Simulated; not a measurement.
# In2AuTe4, a composed functional: a self-consistent calculation at fixed positions

Program: an electronic-structure code (development build), plane waves with its own PAW datasets. The cell is a known structure type with other elements put in, at an estimated volume. It was generated, and needn't be a real material.

## Input

Lengths are in Å, energies in eV and positions fractional. Keys for the starting density, mixing and convergence are left out.

```yaml
crystal:
  lattice:
    - [0.0, 6.038994, 0.0]
    - [6.038994, 0.0, 0.0]
    - [3.019497, 3.019497, -6.038018]
  atoms:
    - { symbol: In, position: [0.75, 0.25, 0.5] }
    - { symbol: Au, position: [0.0, 0.0, 0.0] }
    - { symbol: Te, position: [0.365, 0.405, 0.73] }
    - { symbol: Te, position: [0.595, 0.095, 0.27] }
    - { symbol: Te, position: [0.905, 0.865, 0.73] }
    - { symbol: Te, position: [0.135, 0.635, 0.27] }
    - { symbol: In, position: [0.5, 0.5, 0.0] }
kpoints:
  mp_grid: { grid: [4, 4, 3], shift: [0.0, 0.0, 0.0] }
magnetization:
  spin_polarized: false
scf:
  occupations: { method: fermi_dirac }
  lower_state_search: "off"
hamiltonian:
  pseudopotentials: { kind: paw }
  xc: { exchange: { pbe: 0.8, rpw86: 0.2 }, correlation: lda }
basis:
  ecutwfc: 420
```

## Result

- Free energy: -52784.1917 eV per cell, -7540.5988 eV per atom (its zero depends on the PAW datasets)
- Energy extrapolated to zero smearing: -52784.1314 eV per cell
- Valence electrons: 109
- k-points at the start of the run: 26
- Spin: not polarised

Electrons near each atom are the smooth valence density's integral over a sphere (radii in Å: In 1.40, Au 1.40, Te 1.40). The spheres may overlap, only waves up to 11 Å⁻¹ are summed, and the values aren't ionic charges.

| Atom | Electrons |
|---|---|
| In 1 | 11.65 |
| Au 2 | 17.94 |
| Te 3 | 14.24 |
| Te 4 | 14.24 |
| Te 5 | 14.24 |
| Te 6 | 14.24 |
| In 7 | 11.65 |

Long-wave Fourier components of the smooth valence density, as its integral over the cell times exp(-iG·r), in electrons:

| h k l | d, Å | Re | Im |
|---|---|---|---|
| 0 0 1 | 6.038 | 9.81 | 0.00 |
| 0 1 0 | 5.401 | 5.58 | -5.60 |
| 0 1 1 | 5.401 | 5.58 | 5.60 |
| 1 0 0 | 5.401 | 5.58 | 5.60 |
| 1 0 1 | 5.401 | 5.58 | -5.60 |
| 1 1 1 | 4.270 | 14.0 | 0.00 |
| 1 -1 0 | 4.270 | 14.0 | 0.00 |
| 1 1 0 | 3.486 | 30.3 | 41.5 |
| 1 1 2 | 3.486 | 30.3 | -41.5 |
| 1 -1 1 | 3.486 | 30.3 | 41.5 |
| 1 -1 -1 | 3.486 | 30.3 | -41.5 |
| 0 1 2 | 3.349 | 4.60 | -11.0 |
| 0 1 -1 | 3.349 | 4.60 | 11.0 |
| 1 0 2 | 3.349 | 4.60 | 11.0 |

This state isn't known to be the ground state.
